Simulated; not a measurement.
# Fe2O2Br2, PBE with on-site exact exchange: a self-consistent calculation at fixed positions

Program: an electronic-structure code (development build), plane waves with its own PAW datasets. The cell is a known structure type with other elements put in, at an estimated volume. It was generated, and needn't be a real material.

## Input

Lengths are in Å, energies in eV and positions fractional. Keys for the starting density, mixing and convergence are left out.

```yaml
crystal:
  lattice:
    - [3.65338937, 0.0, 0.0]
    - [0.0, 3.64329676, 0.0]
    - [0.0, 0.0, 7.74074429]
  atoms:
    - { symbol: Fe, position: [0.0, 0.5, 0.07] }
    - { symbol: Fe, position: [0.5, 0.0, 0.93] }
    - { symbol: O, position: [0.0, 0.0, 0.94] }
    - { symbol: O, position: [0.5, 0.5, 0.06] }
    - { symbol: Br, position: [0.0, 0.0, 0.3] }
    - { symbol: Br, position: [0.5, 0.5, 0.7] }
kpoints:
  mp_grid: { grid: [5, 5, 3], shift: [0.5, 0.5, 0.5] }
magnetization:
  spin_polarized: true
scf:
  occupations: { method: fermi_dirac }
hamiltonian:
  pseudopotentials: { kind: paw }
  xc: pbe
  hubbard:
    projectors: all-electron-ortho-atomic
    sites: [{ species: Fe, l: d, exx: { coeff: 0.2 } }]
basis:
  ecutwfc: 420
```

## Result

- Free energy: -15648.8448 eV per cell, -2608.1408 eV per atom (its zero depends on the PAW datasets)
- Energy extrapolated to zero smearing: -15648.8279 eV per cell
- Valence electrons: 58
- k-points at the start of the run: 38 (the crystal's symmetry wasn't imposed)
- Spin: collinear
- Total spin moment of the cell: about 9.7 μB

Electrons near each atom are the smooth valence density's integral over a sphere (radii in Å: Fe 1.40, O 0.95, Br 1.40). The spheres may overlap, only waves up to 11 Å⁻¹ are summed, and the values aren't ionic charges. The spin moments are the program's own, from other spheres that don't overlap.

| Atom | Electrons | Spin moment, μB |
|---|---|---|
| Fe 1 | 16.15 | 3.63 |
| Fe 2 | 16.15 | 3.63 |
| O 3 | 5.86 | 0.33 |
| O 4 | 5.86 | 0.33 |
| Br 5 | 6.12 | 0.24 |
| Br 6 | 6.12 | 0.24 |

Long-wave Fourier components of the smooth valence density, as its integral over the cell times exp(-iG·r), in electrons:

| h k l | d, Å | Re | Im |
|---|---|---|---|
| 0 0 1 | 7.741 | 33.8 | 0.00 |
| 0 0 2 | 3.870 | 16.6 | 0.00 |
| 1 0 1 | 3.304 | 0.00 | -12.9 |
| 1 0 -1 | 3.304 | 0.00 | 12.9 |
| 0 1 1 | 3.296 | 0.00 | 7.04 |
| 0 1 -1 | 3.296 | 0.00 | -7.04 |
| 1 0 2 | 2.657 | 0.00 | -7.96 |
| 1 0 -2 | 2.657 | 0.00 | 7.96 |
| 0 1 2 | 2.653 | 0.00 | 24.2 |
| 0 1 -2 | 2.653 | 0.00 | -24.2 |
| 0 0 3 | 2.580 | 11.7 | 0.00 |
| 1 1 0 | 2.580 | -8.16 | 0.00 |
| 1 -1 0 | 2.580 | -8.16 | 0.00 |
| 1 1 1 | 2.447 | -11.6 | 0.00 |

This state isn't known to be the ground state.
